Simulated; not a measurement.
# GeMg2, PBE: a self-consistent calculation at fixed positions

Program: an electronic-structure code (development build), plane waves with its own PAW datasets. The cell is strained, with displaced atoms. It was generated, and needn't be a real material.

## Input

Lengths are in Å, energies in eV and positions fractional. Keys for the starting density, mixing and convergence are left out.

```yaml
crystal:
  lattice:
    - [-0.050049, 3.220623, 3.165863]
    - [3.223684, -0.048555, 3.164369]
    - [3.188605, 3.184051, -0.013477]
  atoms:
    - { symbol: Ge, position: [0.989908, 0.050703, 0.025331] }
    - { symbol: Mg, position: [0.214023, 0.298603, 0.232303] }
    - { symbol: Mg, position: [0.767348, 0.73678, 0.830927] }
kpoints:
  mp_grid: { grid: [5, 5, 5], shift: [0.5, 0.5, 0.0] }
magnetization:
  spin_polarized: false
scf:
  occupations: { method: fermi_dirac }
  lower_state_search: "off"
hamiltonian:
  pseudopotentials: { kind: paw }
  xc: pbe
basis:
  ecutwfc: 420
```

## Result

- Free energy: -8142.9820 eV per cell, -2714.3273 eV per atom (its zero depends on the PAW datasets)
- Energy extrapolated to zero smearing: -8142.9790 eV per cell
- Valence electrons: 34
- k-points at the start of the run: 63
- Spin: not polarised

Electrons near each atom are the smooth valence density's integral over a sphere (radii in Å: Ge 1.40, Mg 1.40). The spheres may overlap, only waves up to 11 Å⁻¹ are summed, and the values aren't ionic charges.

| Atom | Electrons |
|---|---|
| Ge 1 | 13.06 |
| Mg 2 | 8.97 |
| Mg 3 | 8.97 |

Long-wave Fourier components of the smooth valence density, as its integral over the cell times exp(-iG·r), in electrons:

| h k l | d, Å | Re | Im |
|---|---|---|---|
| 1 0 0 | 3.739 | 13.5 | 0.84 |
| 0 1 0 | 3.737 | 7.42 | -3.12 |
| 0 0 1 | 3.684 | 15.3 | -2.65 |
| 1 1 1 | 3.663 | 5.74 | -3.31 |
| 0 1 1 | 3.230 | -4.78 | -0.27 |
| 1 0 1 | 3.226 | -2.69 | 0.84 |
| 1 1 0 | 3.172 | -4.74 | -1.79 |
| 1 -1 0 | 2.313 | 19.0 | 4.98 |
| 1 0 -1 | 2.269 | 19.7 | 4.89 |
| 0 1 -1 | 2.266 | 18.6 | -0.32 |
| 1 2 1 | 2.258 | 17.3 | -9.62 |
| 2 1 1 | 2.257 | 18.3 | -4.85 |
| 1 1 2 | 2.253 | 15.8 | -8.74 |
| 1 -1 -1 | 1.960 | 5.49 | 3.45 |

This state isn't known to be the ground state.
